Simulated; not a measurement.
# Mg8F23OK8, PBE: a self-consistent calculation at fixed positions

Program: an electronic-structure code (development build), plane waves with its own PAW datasets. The cell is a crystal's, with a point defect. It was generated, and needn't be a real material.

## Input

Lengths are in Å, energies in eV and positions fractional. Keys for the starting density, mixing and convergence are left out.

```yaml
crystal:
  lattice:
    - [8.02764623, 0.0, 0.0]
    - [0.0, 8.02764623, 0.0]
    - [0.0, 0.0, 8.02764623]
  atoms:
    - { symbol: Mg, position: [0.0, 0.0, 0.0] }
    - { symbol: Mg, position: [0.0, 0.0, 0.5] }
    - { symbol: Mg, position: [0.0, 0.5, 0.0] }
    - { symbol: Mg, position: [0.0, 0.5, 0.5] }
    - { symbol: Mg, position: [0.5, 0.0, 0.0] }
    - { symbol: Mg, position: [0.5, 0.0, 0.5] }
    - { symbol: Mg, position: [0.5, 0.5, 0.015228792] }
    - { symbol: Mg, position: [0.5, 0.5, 0.484771208] }
    - { symbol: F, position: [0.25, 0.0, 0.0] }
    - { symbol: F, position: [0.25, 0.0, 0.5] }
    - { symbol: F, position: [0.25, 0.5, 0.0] }
    - { symbol: F, position: [0.25, 0.5, 0.5] }
    - { symbol: F, position: [0.75, 0.0, 0.0] }
    - { symbol: F, position: [0.75, 0.0, 0.5] }
    - { symbol: F, position: [0.75, 0.5, 0.0] }
    - { symbol: F, position: [0.75, 0.5, 0.5] }
    - { symbol: F, position: [0.0, 0.25, 0.0] }
    - { symbol: F, position: [0.0, 0.25, 0.5] }
    - { symbol: F, position: [0.0, 0.75, 0.0] }
    - { symbol: F, position: [0.0, 0.75, 0.5] }
    - { symbol: F, position: [0.5, 0.25, 0.0] }
    - { symbol: F, position: [0.5, 0.25, 0.5] }
    - { symbol: F, position: [0.5, 0.75, 0.0] }
    - { symbol: F, position: [0.5, 0.75, 0.5] }
    - { symbol: F, position: [0.0, 0.0, 0.25] }
    - { symbol: F, position: [0.0, 0.0, 0.75] }
    - { symbol: F, position: [0.0, 0.5, 0.25] }
    - { symbol: F, position: [0.0, 0.5, 0.75] }
    - { symbol: F, position: [0.5, 0.0, 0.25] }
    - { symbol: F, position: [0.5, 0.0, 0.75] }
    - { symbol: F, position: [0.5, 0.5, 0.25] }
    - { symbol: O, position: [0.5, 0.5, 0.75], spin: 1.0 }
    - { symbol: K, position: [0.25, 0.25, 0.25] }
    - { symbol: K, position: [0.25, 0.25, 0.75] }
    - { symbol: K, position: [0.25, 0.75, 0.25] }
    - { symbol: K, position: [0.25, 0.75, 0.75] }
    - { symbol: K, position: [0.75, 0.25, 0.25] }
    - { symbol: K, position: [0.75, 0.25, 0.75] }
    - { symbol: K, position: [0.75, 0.75, 0.25] }
    - { symbol: K, position: [0.75, 0.75, 0.75] }
kpoints:
  mp_grid: { grid: [3, 3, 3], shift: [0.0, 0.0, 0.0] }
magnetization:
  spin_polarized: true
scf:
  occupations: { method: fermi_dirac }
hamiltonian:
  pseudopotentials: { kind: paw }
  xc: pbe
basis:
  ecutwfc: 420
```

## Result

- Free energy: -46912.8280 eV per cell, -1172.8207 eV per atom (its zero depends on the PAW datasets)
- Energy extrapolated to zero smearing: -46912.8139 eV per cell
- Valence electrons: 319
- k-points at the start of the run: 14 (the crystal's symmetry wasn't imposed)
- Spin: collinear

Electrons near each atom are the smooth valence density's integral over a sphere (radii in Å: Mg 1.40, F 0.96, O 0.95, K 1.40). The spheres may overlap, only waves up to 11 Å⁻¹ are summed, and the values aren't ionic charges. The spin moments are the program's own, from other spheres that don't overlap.

| Atom | Electrons | Spin moment, μB |
|---|---|---|
| Mg 1 | 9.79 | 0.00 |
| Mg 2 | 9.79 | 0.00 |
| Mg 3 | 9.80 | 0.00 |
| Mg 4 | 9.80 | 0.00 |
| Mg 5 | 9.80 | 0.00 |
| Mg 6 | 9.80 | 0.00 |
| Mg 7 | 9.91 | 0.00 |
| Mg 8 | 9.91 | 0.00 |
| F 9 | 6.76 | 0.00 |
| F 10 | 6.76 | 0.00 |
| F 11 | 6.75 | 0.01 |
| F 12 | 6.75 | 0.01 |
| F 13 | 6.76 | 0.00 |
| F 14 | 6.76 | 0.00 |
| F 15 | 6.75 | 0.01 |
| F 16 | 6.75 | 0.01 |
| F 17 | 6.76 | 0.00 |
| F 18 | 6.76 | 0.00 |
| F 19 | 6.76 | 0.00 |
| F 20 | 6.76 | 0.00 |
| F 21 | 6.75 | 0.01 |
| F 22 | 6.75 | 0.01 |
| F 23 | 6.75 | 0.01 |
| F 24 | 6.75 | 0.01 |
| F 25 | 6.75 | 0.00 |
| F 26 | 6.75 | 0.00 |
| F 27 | 6.76 | 0.00 |
| F 28 | 6.75 | 0.00 |
| F 29 | 6.76 | 0.00 |
| F 30 | 6.75 | 0.00 |
| F 31 | 6.79 | 0.00 |
| O 32 | 5.44 | 0.80 |
| K 33 | 7.84 | 0.00 |
| K 34 | 7.85 | 0.00 |
| K 35 | 7.84 | 0.00 |
| K 36 | 7.84 | 0.01 |
| K 37 | 7.84 | 0.00 |
| K 38 | 7.84 | 0.01 |
| K 39 | 7.84 | 0.00 |
| K 40 | 7.85 | 0.00 |

Long-wave Fourier components of the smooth valence density, as its integral over the cell times exp(-iG·r), in electrons:

| h k l | d, Å | Re | Im |
|---|---|---|---|
| 0 0 1 | 8.028 | 0.00 | -2.70 |
| 0 1 0 | 8.028 | 1.02 | 0.00 |
| 1 0 0 | 8.028 | 1.02 | 0.00 |
| 0 1 1 | 5.676 | 0.00 | 2.64 |
| 0 1 -1 | 5.676 | 0.00 | -2.64 |
| 1 0 1 | 5.676 | 0.00 | 2.64 |
| 1 0 -1 | 5.676 | 0.00 | -2.64 |
| 1 1 0 | 5.676 | -1.08 | 0.00 |
| 1 -1 0 | 5.676 | -0.98 | 0.00 |
| 1 1 1 | 4.635 | 0.00 | -2.63 |
| 1 1 -1 | 4.635 | 0.00 | 2.63 |
| 1 -1 1 | 4.635 | 0.00 | -2.51 |
| 1 -1 -1 | 4.635 | 0.00 | 2.51 |
| 0 0 2 | 4.014 | 63.4 | 0.00 |

This state isn't known to be the ground state.
